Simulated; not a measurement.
# Na2O8V2H2, PBE: a self-consistent calculation at fixed positions

Program: an electronic-structure code (development build), plane waves with its own PAW datasets. The cell is a known structure type with other elements put in, at an estimated volume. It was generated, and needn't be a real material.

## Input

Lengths are in Å, energies in eV and positions fractional. Keys for the starting density, mixing and convergence are left out.

```yaml
crystal:
  lattice:
    - [2.703912, 4.270427, 0.0]
    - [2.703912, -4.270427, 0.0]
    - [0.0, 0.0, -6.574289]
  atoms:
    - { symbol: Na, position: [0.5, 0.5, 0.0] }
    - { symbol: Na, position: [0.5, 0.5, 0.5] }
    - { symbol: O, position: [0.25, 0.75, 0.44] }
    - { symbol: O, position: [0.75, 0.25, 0.94] }
    - { symbol: O, position: [0.75, 0.25, 0.56] }
    - { symbol: O, position: [0.25, 0.75, 0.06] }
    - { symbol: O, position: [0.71, 0.82, 0.75] }
    - { symbol: O, position: [0.29, 0.18, 0.25] }
    - { symbol: O, position: [0.82, 0.71, 0.25] }
    - { symbol: O, position: [0.18, 0.29, 0.75] }
    - { symbol: V, position: [0.848, 0.152, 0.75] }
    - { symbol: V, position: [0.152, 0.848, 0.25] }
    - { symbol: H, position: [0.17, 0.83, 0.75] }
    - { symbol: H, position: [0.83, 0.17, 0.25] }
kpoints:
  mp_grid: { grid: [4, 4, 3], shift: [0.5, 0.5, 0.0] }
magnetization:
  spin_polarized: false
scf:
  occupations: { method: gaussian, width: 0.0737 }
  lower_state_search: "off"
hamiltonian:
  pseudopotentials: { kind: paw }
  xc: pbe
basis:
  ecutwfc: 420
```

## Result

- Free energy: -13353.8545 eV per cell, -953.8468 eV per atom (its zero depends on the PAW datasets)
- Energy extrapolated to zero smearing: -13353.8343 eV per cell
- Valence electrons: 94
- k-points at the start of the run: 12
- Spin: not polarised

Electrons near each atom are the smooth valence density's integral over a sphere (radii in Å: Na 1.40, O 0.95, V 1.40, H 0.66). The spheres may overlap, only waves up to 11 Å⁻¹ are summed, and the values aren't ionic charges.

| Atom | Electrons |
|---|---|
| Na 1 | 8.73 |
| Na 2 | 8.73 |
| O 3 | 5.87 |
| O 4 | 5.87 |
| O 5 | 5.87 |
| O 6 | 5.87 |
| O 7 | 5.90 |
| O 8 | 5.90 |
| O 9 | 5.90 |
| O 10 | 5.90 |
| V 11 | 18.55 |
| V 12 | 18.55 |
| H 13 | 0.30 |
| H 14 | 0.30 |

Long-wave Fourier components of the smooth valence density, as its integral over the cell times exp(-iG·r), in electrons:

| h k l | d, Å | Re | Im |
|---|---|---|---|
| 0 1 0 | 4.569 | -0.99 | 0.00 |
| 1 0 0 | 4.569 | -0.99 | 0.00 |
| 1 -1 0 | 4.270 | 3.06 | 0.00 |
| 0 1 1 | 3.752 | 22.4 | 0.00 |
| 0 1 -1 | 3.752 | -22.4 | 0.00 |
| 1 0 1 | 3.752 | -22.4 | 0.00 |
| 1 0 -1 | 3.752 | 22.4 | 0.00 |
| 1 -1 1 | 3.581 | -29.1 | 0.00 |
| 1 -1 -1 | 3.581 | 29.1 | 0.00 |
| 0 0 2 | 3.287 | -9.76 | 0.00 |
| 1 1 0 | 2.704 | 29.1 | 0.00 |
| 0 1 2 | 2.668 | -23.3 | 0.00 |
| 0 1 -2 | 2.668 | -23.3 | 0.00 |
| 1 0 2 | 2.668 | -23.3 | 0.00 |

This state isn't known to be the ground state.
